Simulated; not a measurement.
# Re2Ti2O6, a composed functional: a self-consistent calculation at fixed positions

Program: an electronic-structure code (development build), plane waves with its own PAW datasets. The cell is a known structure type with other elements put in, at an estimated volume. It was generated, and needn't be a real material.

## Input

Lengths are in Å, energies in eV and positions fractional. Keys for the starting density, mixing and convergence are left out.

```yaml
crystal:
  lattice:
    - [2.604013, 4.510278, 0.0]
    - [-2.604013, 4.510278, 0.0]
    - [0.0, -3.006852, 4.824949]
  atoms:
    - { symbol: Re, position: [0.36002, 0.36002, 0.08006] }
    - { symbol: Re, position: [0.63998, 0.63998, 0.91994] }
    - { symbol: Ti, position: [0.14758, 0.14758, 0.44274] }
    - { symbol: Ti, position: [0.85242, 0.85242, 0.55726] }
    - { symbol: O, position: [0.56283, 0.95603, 0.73179] }
    - { symbol: O, position: [0.21293, 0.56283, 0.73179] }
    - { symbol: O, position: [0.95603, 0.21293, 0.73179] }
    - { symbol: O, position: [0.43717, 0.04397, 0.26821] }
    - { symbol: O, position: [0.78707, 0.43717, 0.26821] }
    - { symbol: O, position: [0.04397, 0.78707, 0.26821] }
kpoints:
  mp_grid: { grid: [3, 3, 2], shift: [0, 0, 0] }
magnetization:
  spin_polarized: false
scf:
  occupations: { method: fermi_dirac }
hamiltonian:
  pseudopotentials: { kind: paw }
  xc:
    exchange: hjs_pbesol
    correlation: pbesol
    exx: { coeff: 0.26, omega: 0.295 }
basis:
  ecutwfc: 420
```

## Result

The hybrid ran on the mesh above. Its free energy and density were then corrected to a 4×4×4 mesh, by adding the change that a PBEsol run showed between the two meshes.

- Free energy: -29885.1934 eV per cell, -2988.5193 eV per atom (its zero depends on the PAW datasets)
- Valence electrons: 90
- k-points at the start of the run: 10
- Spin: not polarised

Electrons near each atom are the smooth valence density's integral over a sphere (radii in Å: Re 1.40, Ti 1.40, O 0.95). The spheres may overlap, only waves up to 11 Å⁻¹ are summed, and the values aren't ionic charges.

| Atom | Electrons |
|---|---|
| Re 1 | 13.47 |
| Re 2 | 13.47 |
| Ti 3 | 11.80 |
| Ti 4 | 11.80 |
| O 5 | 5.76 |
| O 6 | 5.76 |
| O 7 | 5.76 |
| O 8 | 5.76 |
| O 9 | 5.76 |
| O 10 | 5.76 |

Long-wave Fourier components of the smooth valence density, as its integral over the cell times exp(-iG·r), in electrons:

| h k l | d, Å | Re | Im |
|---|---|---|---|
| 0 0 1 | 4.825 | -1.10 | 0.00 |
| 0 1 0 | 4.306 | -0.33 | 0.00 |
| 1 0 0 | 4.306 | -0.34 | 0.00 |
| 1 1 -1 | 4.306 | -0.33 | 0.00 |
| 0 1 -1 | 3.828 | -11.9 | 0.00 |
| 1 0 -1 | 3.828 | -11.9 | 0.00 |
| 1 1 0 | 3.828 | -11.9 | 0.00 |
| 1 1 -2 | 2.822 | -23.3 | 0.00 |
| 0 1 1 | 2.822 | -23.3 | 0.00 |
| 1 0 1 | 2.822 | -23.3 | 0.00 |
| 1 -1 0 | 2.604 | 15.2 | 0.00 |
| 1 2 -1 | 2.604 | 15.2 | 0.00 |
| 2 1 -1 | 2.604 | 15.2 | 0.00 |
| 0 1 -2 | 2.436 | 1.54 | 0.00 |

This state isn't known to be the ground state.
